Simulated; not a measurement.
# GdCuGa3, PBE with spin-orbit coupling: a self-consistent calculation at fixed positions

Program: an electronic-structure code (development build), plane waves with its own PAW datasets. The cell is strained, with displaced atoms. It was generated, and needn't be a real material.

## Input

Lengths are in Å, energies in eV and positions fractional. Keys for the starting density, mixing and convergence are left out.

```yaml
crystal:
  lattice:
    - [-0.001743, 4.176315, -0.002545]
    - [4.163211, -0.001743, 0.000486]
    - [2.080113, 2.090541, -5.339913]
  atoms:
    - { symbol: Gd, position: [0.144717, 0.160254, 0.676422], spin: 7, spin_axis: [0.34099, 0.3427, -0.87537] }
    - { symbol: Cu, position: [0.540179, 0.470498, 0.92526], spin: 1, spin_axis: [0.34099, 0.3427, -0.87537] }
    - { symbol: Ga, position: [0.772572, 0.308593, 0.312334] }
    - { symbol: Ga, position: [0.328898, 0.79364, 0.261816] }
    - { symbol: Ga, position: [0.790926, 0.747854, 0.543328] }
kpoints:
  mp_grid: { grid: [5, 5, 4], shift: [0.0, 0.5, 0.5] }
magnetization:
  noncollinear: true
  spin_orbit: true
scf:
  occupations: { method: gaussian, width: 0.062 }
hamiltonian:
  pseudopotentials: { kind: paw_fr }
  xc: pbe
basis:
  ecutwfc: 420
```

## Result

- Free energy: -27317.1787 eV per cell, -5463.4357 eV per atom (its zero depends on the PAW datasets)
- Energy extrapolated to zero smearing: -27317.1780 eV per cell
- Valence electrons: 76
- k-points at the start of the run: 100
- Spin: spinor wavefunctions
- Total spin moment of the cell: about (-4.7, 3.1, -4.1) μB

Electrons near each atom are the smooth valence density's integral over a sphere (radii in Å: Gd 1.40, Cu 1.40, Ga 1.40). The spheres may overlap, only waves up to 11 Å⁻¹ are summed, and the values aren't ionic charges. The spin moments are the program's own, under a smooth weight round each atom that overlaps its neighbours', so an atom can show some of a neighbour's spin and they needn't add up to the total.

| Atom | Electrons | Spin moment (x, y, z), μB |
|---|---|---|
| Gd 1 | 15.83 | -4.41, 2.97, -3.88 |
| Cu 2 | 18.69 | 0.00, 0.00, 0.00 |
| Ga 3 | 12.25 | 0.00, 0.00, 0.00 |
| Ga 4 | 12.15 | 0.01, -0.01, 0.01 |
| Ga 5 | 12.80 | 0.00, 0.00, 0.00 |

Long-wave Fourier components of the smooth valence density, as its integral over the cell times exp(-iG·r), in electrons:

| h k l | d, Å | Re | Im |
|---|---|---|---|
| 0 0 1 | 5.339 | -7.26 | 2.23 |
| 1 0 1 | 3.891 | -15.3 | -0.67 |
| 1 0 0 | 3.888 | -8.68 | 5.19 |
| 0 1 0 | 3.879 | -10.2 | -3.00 |
| 0 1 1 | 3.878 | -6.67 | -5.43 |
| 1 -1 0 | 2.950 | 14.3 | -7.59 |
| 1 1 1 | 2.947 | 17.4 | -9.24 |
| 1 0 2 | 2.711 | -15.6 | -1.36 |
| 1 0 -1 | 2.707 | -19.9 | -6.83 |
| 0 1 -1 | 2.706 | -20.0 | -3.29 |
| 0 1 2 | 2.705 | -6.66 | -8.71 |
| 0 0 2 | 2.669 | -4.57 | 6.52 |
| 1 -1 1 | 2.583 | 5.35 | 28.5 |
| 1 1 2 | 2.581 | -9.47 | 38.3 |

This state isn't known to be the ground state.
